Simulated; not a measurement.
# CsZn4As3Mn2I2F2, a composed functional: a self-consistent calculation at fixed positions

Program: an electronic-structure code (development build), plane waves with its own PAW datasets. The cell is a stack of two films. It was generated, and needn't be a real material.

## Input

Lengths are in Å, energies in eV and positions fractional. Keys for the starting density, mixing and convergence are left out.

```yaml
crystal:
  lattice:
    - [4.098909, 0.002195, -0.002169]
    - [-0.002195, -4.104681, 0.044765]
    - [-0.01056, -0.217911, 20.126027]
  atoms:
    - { symbol: Cs, position: [0.832864, 0.915427, 0.246612] }
    - { symbol: Zn, position: [0.289446, 0.922154, 0.049171] }
    - { symbol: Zn, position: [0.834959, 0.406859, 0.042503] }
    - { symbol: Zn, position: [0.300939, 0.891608, 0.433122] }
    - { symbol: Zn, position: [0.852099, 0.429987, 0.423145] }
    - { symbol: As, position: [0.377317, 0.425142, 0.122315] }
    - { symbol: As, position: [0.287901, 0.482179, 0.351723] }
    - { symbol: As, position: [0.776353, 0.907207, 0.526511] }
    - { symbol: Mn, position: [0.7196, 0.054739, 0.847086] }
    - { symbol: Mn, position: [0.239432, 0.596256, 0.741092] }
    - { symbol: I, position: [0.836858, 0.040845, 0.6537] }
    - { symbol: I, position: [0.270229, 0.559582, 0.922134] }
    - { symbol: F, position: [0.805592, 0.508547, 0.798546] }
    - { symbol: F, position: [0.184926, 0.070981, 0.777819] }
kpoints:
  mp_grid: { grid: [5, 5, 1], shift: [0.0, 0.5, 0.5] }
magnetization:
  spin_polarized: false
scf:
  occupations: { method: fermi_dirac }
  lower_state_search: "off"
hamiltonian:
  pseudopotentials: { kind: paw }
  xc: { exchange: pbe, correlation: lda }
basis:
  ecutwfc: 420
```

## Result

- Free energy: -58450.8700 eV per cell, -4175.0621 eV per atom (its zero depends on the PAW datasets)
- Energy extrapolated to zero smearing: -58450.5052 eV per cell
- Valence electrons: 180
- k-points at the start of the run: 13
- Spin: not polarised

Electrons near each atom are the smooth valence density's integral over a sphere (radii in Å: Cs 1.40, Zn 1.40, As 1.40, Mn 1.40, I 1.40, F 0.96). The spheres may overlap, only waves up to 11 Å⁻¹ are summed, and the values aren't ionic charges.

| Atom | Electrons |
|---|---|
| Cs 1 | 6.73 |
| Zn 2 | 11.15 |
| Zn 3 | 11.10 |
| Zn 4 | 11.20 |
| Zn 5 | 11.24 |
| As 6 | 14.08 |
| As 7 | 14.21 |
| As 8 | 13.83 |
| Mn 9 | 13.85 |
| Mn 10 | 13.92 |
| I 11 | 15.09 |
| I 12 | 15.10 |
| F 13 | 6.69 |
| F 14 | 6.69 |

Long-wave Fourier components of the smooth valence density, as its integral over the cell times exp(-iG·r), in electrons:

| h k l | d, Å | Re | Im |
|---|---|---|---|
| 0 0 1 | 20.122 | 4.99 | 16.5 |
| 0 0 2 | 10.061 | 7.55 | 16.3 |
| 0 0 3 | 6.707 | -2.64 | -40.6 |
| 0 0 4 | 5.031 | -9.91 | -8.01 |
| 0 1 0 | 4.104 | -8.07 | 5.24 |
| 1 0 0 | 4.099 | 6.27 | -8.48 |
| 0 1 1 | 4.038 | -23.6 | 9.05 |
| 0 0 5 | 4.024 | -3.90 | -10.7 |
| 1 0 -1 | 4.017 | 2.76 | -30.6 |
| 1 0 1 | 4.016 | -25.8 | -6.46 |
| 0 1 -1 | 4.004 | -16.0 | -27.7 |
| 0 1 2 | 3.829 | -0.96 | -11.6 |
| 1 0 -2 | 3.797 | -15.4 | 6.60 |
| 1 0 2 | 3.795 | 8.52 | 4.59 |

This state isn't known to be the ground state.
